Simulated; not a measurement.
# CrO2H, r2SCAN with spin-orbit coupling: a self-consistent calculation at fixed positions

Program: an electronic-structure code (development build), plane waves with its own PAW datasets. The cell is strained, with displaced atoms. It was generated, and needn't be a real material.

## Input

Lengths are in Å, energies in eV and positions fractional. Keys for the starting density, mixing and convergence are left out.

```yaml
crystal:
  lattice:
    - [2.918039, 0.057581, -0.0317]
    - [-1.409153, 2.438015, -0.038045]
    - [-1.489822, 0.700373, 4.271357]
  atoms:
    - { symbol: Cr, position: [0.981655, 0.971828, 0.994693], spin: 3, spin_axis: [-0.32546, 0.153, 0.9331] }
    - { symbol: O, position: [0.623364, 0.42647, 0.823106] }
    - { symbol: O, position: [0.431231, 0.583581, 0.267944] }
    - { symbol: H, position: [0.530877, 0.53665, 0.472966] }
kpoints:
  mp_grid: { grid: [7, 7, 4], shift: [0.0, 0.5, 0.5] }
magnetization:
  noncollinear: true
  spin_orbit: true
scf:
  occupations: { method: gaussian, width: 0.1272 }
hamiltonian:
  pseudopotentials: { kind: paw_fr }
  xc: r2scan
basis:
  ecutwfc: 500
```

## Result

- Free energy: -4535.3906 eV per cell, -1133.8477 eV per atom (its zero depends on the PAW datasets)
- Energy extrapolated to zero smearing: -4535.3906 eV per cell
- Valence electrons: 27
- k-points at the start of the run: 196
- Spin: spinor wavefunctions
- Total spin moment of the cell: about (-1.0, 0.5, 2.8) μB

Electrons near each atom are the smooth valence density's integral over a sphere (radii in Å: Cr 1.40, O 0.95, H 0.66). The spheres may overlap, only waves up to 11 Å⁻¹ are summed, and the values aren't ionic charges. The spin moments are the program's own, under a smooth weight round each atom that overlaps its neighbours', so an atom can show some of a neighbour's spin and they needn't add up to the total.

| Atom | Electrons | Spin moment (x, y, z), μB |
|---|---|---|
| Cr 1 | 15.15 | -0.84, 0.39, 2.40 |
| O 2 | 6.05 | -0.25, 0.12, 0.72 |
| O 3 | 6.08 | -0.11, 0.05, 0.32 |
| H 4 | 1.37 | -0.04, 0.02, 0.10 |

Long-wave Fourier components of the smooth valence density, as the integral over the cell of the density times exp(-iG·r), in electrons:

| h k l | d, Å | Re | Im |
|---|---|---|---|
| 0 0 1 | 4.270 | 12.1 | -0.31 |
| 1 0 0 | 2.485 | 1.28 | 2.15 |
| 0 1 0 | 2.439 | 0.68 | 1.71 |
| 1 -1 -1 | 2.421 | 1.47 | -1.62 |
| 1 0 -1 | 2.406 | 11.5 | 0.88 |
| 1 -1 0 | 2.305 | 11.4 | -0.93 |
| 0 1 1 | 2.267 | 9.91 | 0.81 |
| 0 0 2 | 2.135 | 2.09 | 4.06 |
| 0 1 -1 | 1.994 | 3.24 | -0.15 |
| 1 0 1 | 1.958 | 3.00 | 2.88 |
| 1 -1 -2 | 1.951 | 2.79 | -2.80 |
| 1 0 -2 | 1.846 | 10.8 | 2.55 |
| 1 -1 1 | 1.781 | 10.0 | -2.31 |
| 0 1 2 | 1.739 | 9.21 | -1.55 |

This state isn't known to be the ground state.
